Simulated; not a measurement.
# Ir4Tm2, ωPBEh: a self-consistent calculation at fixed positions

Program: an electronic-structure code (development build), plane waves with its own PAW datasets. The cell is a known structure type with other elements put in, at an estimated volume. It was generated, and needn't be a real material.

## Input

Lengths are in Å, energies in eV and positions fractional. Keys for the starting density, mixing and convergence are left out.

```yaml
crystal:
  lattice:
    - [0.0, 3.752497, 3.752497]
    - [3.752497, 0.0, 3.752497]
    - [3.752497, 3.752497, 0.0]
  atoms:
    - { symbol: Ir, position: [0.625, 0.625, 0.625] }
    - { symbol: Ir, position: [0.125, 0.625, 0.625] }
    - { symbol: Ir, position: [0.625, 0.625, 0.125] }
    - { symbol: Ir, position: [0.625, 0.125, 0.625] }
    - { symbol: Tm, position: [0.0, 0.0, 0.0] }
    - { symbol: Tm, position: [0.25, 0.25, 0.25] }
kpoints:
  mp_grid: { grid: [3, 3, 3], shift: [0, 0, 0] }
magnetization:
  spin_polarized: false
scf:
  occupations: { method: fermi_dirac }
hamiltonian:
  pseudopotentials: { kind: paw }
  xc: wpbeh
basis:
  ecutwfc: 420
```

## Result

The hybrid ran on the mesh above. Its free energy and density were then corrected to a 4×4×4 mesh, by adding the change that a PBE run showed between the two meshes.

- Free energy: -73509.0626 eV per cell, -12251.5104 eV per atom (its zero depends on the PAW datasets)
- Valence electrons: 114
- Spin: not polarised

Electrons near each atom are the smooth valence density's integral over a sphere (radii in Å: Ir 1.40, Tm 1.40). The spheres may overlap, only waves up to 11 Å⁻¹ are summed, and the values aren't ionic charges.

| Atom | Electrons |
|---|---|
| Ir 1 | 16.26 |
| Ir 2 | 16.27 |
| Ir 3 | 16.27 |
| Ir 4 | 16.27 |
| Tm 5 | 20.84 |
| Tm 6 | 20.84 |

Long-wave Fourier components of the smooth valence density, as its integral over the cell times exp(-iG·r), in electrons:

| h k l | d, Å | Re | Im |
|---|---|---|---|
| 0 0 1 | 4.333 | 0.16 | -0.16 |
| 0 1 0 | 4.333 | 0.16 | -0.16 |
| 1 0 0 | 4.333 | 0.16 | -0.16 |
| 1 1 1 | 4.333 | 0.17 | 0.17 |
| 0 1 -1 | 2.653 | 28.7 | 0.00 |
| 1 0 -1 | 2.653 | 28.7 | 0.00 |
| 1 1 2 | 2.653 | 28.8 | 0.00 |
| 1 -1 0 | 2.653 | 28.7 | 0.00 |
| 1 2 1 | 2.653 | 28.8 | 0.00 |
| 2 1 1 | 2.653 | 28.8 | 0.00 |
| 0 1 2 | 2.263 | 22.8 | 22.8 |
| 0 2 1 | 2.263 | 22.8 | 22.8 |
| 1 0 2 | 2.263 | 22.8 | 22.8 |
| 1 1 -1 | 2.263 | 22.8 | -22.8 |

This state isn't known to be the ground state.
